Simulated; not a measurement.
# ClO4GeLi, a composed functional: a self-consistent calculation at fixed positions

Program: an electronic-structure code (development build), plane waves with its own PAW datasets. The cell is a known structure type with other elements put in, at an estimated volume, with no exact symmetry. It was generated, and needn't be a real material.

## Input

Lengths are in Å, energies in eV and positions fractional. Keys for the starting density, mixing and convergence are left out.

```yaml
crystal:
  lattice:
    - [0.03729019, 4.7362145, 0.07225642]
    - [4.76535836, 0.03729019, -0.01431155]
    - [2.41229433, 2.33136781, -3.57426241]
  atoms:
    - { symbol: Cl, position: [0.726878, 0.268995, 0.480624] }
    - { symbol: O, position: [0.490656, 0.353853, 0.665771] }
    - { symbol: O, position: [0.691525, 0.196015, 0.251479] }
    - { symbol: O, position: [0.792736, 0.900833, 0.770904] }
    - { symbol: O, position: [0.053812, 0.566048, 0.21649] }
    - { symbol: Ge, position: [0.98312, 0.001711, 0.984753] }
    - { symbol: Li, position: [0.504686, 0.501725, 0.994468] }
kpoints:
  mp_grid: { grid: [5, 5, 5], shift: [0.5, 0.5, 0.5] }
magnetization:
  spin_polarized: false
scf:
  occupations: { method: gaussian, width: 0.1624 }
  lower_state_search: "off"
hamiltonian:
  pseudopotentials: { kind: paw }
  xc: { exchange: r2scan, correlation: pbe }
basis:
  ecutwfc: 500
```

## Result

- Free energy: -7849.6989 eV per cell, -1121.3856 eV per atom (its zero depends on the PAW datasets)
- Energy extrapolated to zero smearing: -7849.6968 eV per cell
- Valence electrons: 48
- k-points at the start of the run: 63
- Spin: not polarised

Electrons near each atom are the smooth valence density's integral over a sphere (radii in Å: Cl 1.28, O 0.95, Ge 1.40, Li 1.40). The spheres may overlap, only waves up to 11 Å⁻¹ are summed, and the values aren't ionic charges.

| Atom | Electrons |
|---|---|
| Cl 1 | 10.72 |
| O 2 | 6.37 |
| O 3 | 6.18 |
| O 4 | 5.85 |
| O 5 | 5.95 |
| Ge 6 | 13.48 |
| Li 7 | 3.76 |

Long-wave Fourier components of the smooth valence density, as its integral over the cell times exp(-iG·r), in electrons:

| h k l | d, Å | Re | Im |
|---|---|---|---|
| 1 0 0 | 4.013 | 7.66 | 13.2 |
| 0 1 1 | 3.986 | 7.57 | 12.5 |
| 0 1 0 | 3.962 | 6.47 | -8.05 |
| 1 0 1 | 3.902 | 11.6 | -7.27 |
| 0 0 1 | 3.602 | 7.82 | 0.22 |
| 1 1 1 | 3.385 | 4.38 | 0.87 |
| 1 -1 0 | 3.332 | 5.97 | -0.70 |
| 1 1 0 | 2.489 | 13.5 | 12.8 |
| 1 -1 -1 | 2.478 | 11.4 | -10.8 |
| 1 1 2 | 2.446 | 14.8 | -8.17 |
| 1 -1 1 | 2.415 | 10.1 | 16.8 |
| 0 2 1 | 2.382 | 1.66 | -0.85 |
| 2 0 1 | 2.367 | 2.88 | 2.60 |
| 1 0 -1 | 2.169 | 9.85 | 2.61 |

This state isn't known to be the ground state.
